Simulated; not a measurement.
# Pd4Pb2Dy4, PBE: a self-consistent calculation at fixed positions

Program: an electronic-structure code (development build), plane waves with its own PAW datasets. The cell is a known structure type with other elements put in, then strained and with its atoms displaced. It was generated, and needn't be a real material.

## Input

Lengths are in Å, energies in eV and positions fractional. Keys for the starting density, mixing and convergence are left out.

```yaml
crystal:
  lattice:
    - [7.598832, 0.009063, -0.003869]
    - [0.009063, 7.590963, 0.010918]
    - [-0.001914, 0.005401, 3.753543]
  atoms:
    - { symbol: Pd, position: [0.397239, 0.88226, 0.093602] }
    - { symbol: Pd, position: [0.116141, 0.37987, 0.064658] }
    - { symbol: Pd, position: [0.65116, 0.14246, 0.086964] }
    - { symbol: Pd, position: [0.844113, 0.610556, 0.062346] }
    - { symbol: Pb, position: [0.008515, 0.980583, 0.99977] }
    - { symbol: Pb, position: [0.494371, 0.48814, 0.032365] }
    - { symbol: Dy, position: [0.218319, 0.675032, 0.53207] }
    - { symbol: Dy, position: [0.31175, 0.209654, 0.564349] }
    - { symbol: Dy, position: [0.867874, 0.333453, 0.522289] }
    - { symbol: Dy, position: [0.696739, 0.837073, 0.483673] }
kpoints:
  mp_grid: { grid: [3, 3, 5], shift: [0.5, 0.0, 0.5] }
magnetization:
  spin_polarized: false
scf:
  occupations: { method: fermi_dirac }
  lower_state_search: "off"
hamiltonian:
  pseudopotentials: { kind: paw }
  xc: pbe
basis:
  ecutwfc: 420
```

## Result

- Free energy: -94117.5130 eV per cell, -9411.7513 eV per atom (its zero depends on the PAW datasets)
- Energy extrapolated to zero smearing: -94115.9734 eV per cell
- Valence electrons: 180
- k-points at the start of the run: 23
- Spin: not polarised

Electrons near each atom are the smooth valence density's integral over a sphere (radii in Å: Pd 1.40, Pb 1.40, Dy 1.40). The spheres may overlap, only waves up to 11 Å⁻¹ are summed, and the values aren't ionic charges.

| Atom | Electrons |
|---|---|
| Pd 1 | 17.39 |
| Pd 2 | 17.57 |
| Pd 3 | 17.35 |
| Pd 4 | 17.44 |
| Pb 5 | 12.12 |
| Pb 6 | 12.20 |
| Dy 7 | 18.00 |
| Dy 8 | 18.00 |
| Dy 9 | 18.11 |
| Dy 10 | 18.05 |

Long-wave Fourier components of the smooth valence density, as its integral over the cell times exp(-iG·r), in electrons:

| h k l | d, Å | Re | Im |
|---|---|---|---|
| 1 0 0 | 7.599 | 1.71 | 1.09 |
| 0 1 0 | 7.591 | -5.63 | -3.57 |
| 1 1 0 | 5.377 | -21.8 | -2.89 |
| 1 -1 0 | 5.364 | -17.1 | 11.0 |
| 2 0 0 | 3.799 | -22.6 | 9.05 |
| 0 2 0 | 3.796 | -15.7 | 10.8 |
| 0 0 1 | 3.753 | 9.48 | -17.8 |
| 2 1 0 | 3.401 | 0.32 | -14.4 |
| 1 2 0 | 3.399 | 2.24 | 10.5 |
| 2 -1 0 | 3.394 | 1.53 | 1.71 |
| 1 -2 0 | 3.392 | 3.33 | 1.00 |
| 0 1 1 | 3.369 | 4.64 | -2.91 |
| 1 0 -1 | 3.367 | -11.3 | 0.64 |
| 1 0 1 | 3.364 | 7.45 | 10.6 |

This state isn't known to be the ground state.
